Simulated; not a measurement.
# Te6Cr2Ge2, revPBE: a self-consistent calculation at fixed positions

Program: an electronic-structure code (development build), plane waves with its own PAW datasets. The cell is a crystal's, with a point defect. It was generated, and needn't be a real material.

## Input

Lengths are in Å, energies in eV and positions fractional. Keys for the starting density, mixing and convergence are left out.

```yaml
crystal:
  lattice:
    - [6.70453, 0.005807, -0.00578]
    - [-3.347236, 5.773812, -0.018943]
    - [-3.356373, 1.897437, 6.691127]
  atoms:
    - { symbol: Te, position: [0.915606, 0.721639, 0.743566] }
    - { symbol: Te, position: [0.273523, 0.447776, 0.740385] }
    - { symbol: Te, position: [0.557659, 0.100687, 0.745571] }
    - { symbol: Te, position: [0.097158, 0.279299, 0.260917] }
    - { symbol: Te, position: [0.720608, 0.56211, 0.248147] }
    - { symbol: Cr, position: [0.446886, 0.909622, 0.257716] }
    - { symbol: Cr, position: [0.327687, 0.669633, 0.989586] }
    - { symbol: Te, position: [0.669262, 0.328506, 0.001346] }
    - { symbol: Ge, position: [0.046647, 0.938418, 0.184813] }
    - { symbol: Ge, position: [0.938258, 0.060822, 0.821091] }
kpoints:
  mp_grid: { grid: [3, 3, 3], shift: [0.0, 0.0, 0.0] }
magnetization:
  spin_polarized: false
scf:
  occupations: { method: fermi_dirac }
  lower_state_search: "off"
hamiltonian:
  pseudopotentials: { kind: paw }
  xc: revpbe
basis:
  ecutwfc: 420
```

## Result

- Free energy: -57270.1643 eV per cell, -5727.0164 eV per atom (its zero depends on the PAW datasets)
- Energy extrapolated to zero smearing: -57269.9841 eV per cell
- Valence electrons: 152
- k-points at the start of the run: 14
- Spin: not polarised

Electrons near each atom are the smooth valence density's integral over a sphere (radii in Å: Te 1.40, Cr 1.40, Ge 1.40). The spheres may overlap, only waves up to 11 Å⁻¹ are summed, and the values aren't ionic charges.

| Atom | Electrons |
|---|---|
| Te 1 | 14.23 |
| Te 2 | 14.24 |
| Te 3 | 14.26 |
| Te 4 | 14.22 |
| Te 5 | 14.26 |
| Cr 6 | 12.91 |
| Cr 7 | 13.21 |
| Te 8 | 14.31 |
| Ge 9 | 13.34 |
| Ge 10 | 13.27 |

Long-wave Fourier components of the smooth valence density, as the integral over the cell of the density times exp(-iG·r), in electrons:

| h k l | d, Å | Re | Im |
|---|---|---|---|
| 0 0 1 | 6.695 | 34.2 | 1.86 |
| 1 0 0 | 5.567 | 4.96 | 1.48 |
| 1 -1 -1 | 5.564 | 1.40 | 2.77 |
| 0 1 0 | 5.563 | 1.78 | -1.42 |
| 1 0 -1 | 5.036 | 0.70 | 3.07 |
| 1 -1 0 | 5.024 | 3.16 | -0.52 |
| 0 1 1 | 4.991 | 2.71 | -0.64 |
| 0 1 -1 | 3.804 | -6.76 | 0.73 |
| 1 -1 -2 | 3.791 | -7.02 | 1.43 |
| 1 0 1 | 3.787 | -5.63 | 1.52 |
| 2 -1 -1 | 3.352 | 11.7 | 1.88 |
| 0 0 2 | 3.348 | -54.1 | 0.81 |
| 1 1 0 | 3.342 | 11.0 | 2.68 |
| 1 -2 -1 | 3.337 | 10.2 | -0.60 |

This state isn't known to be the ground state. Spin polarisation was switched off, and a magnetic state may lie much lower.
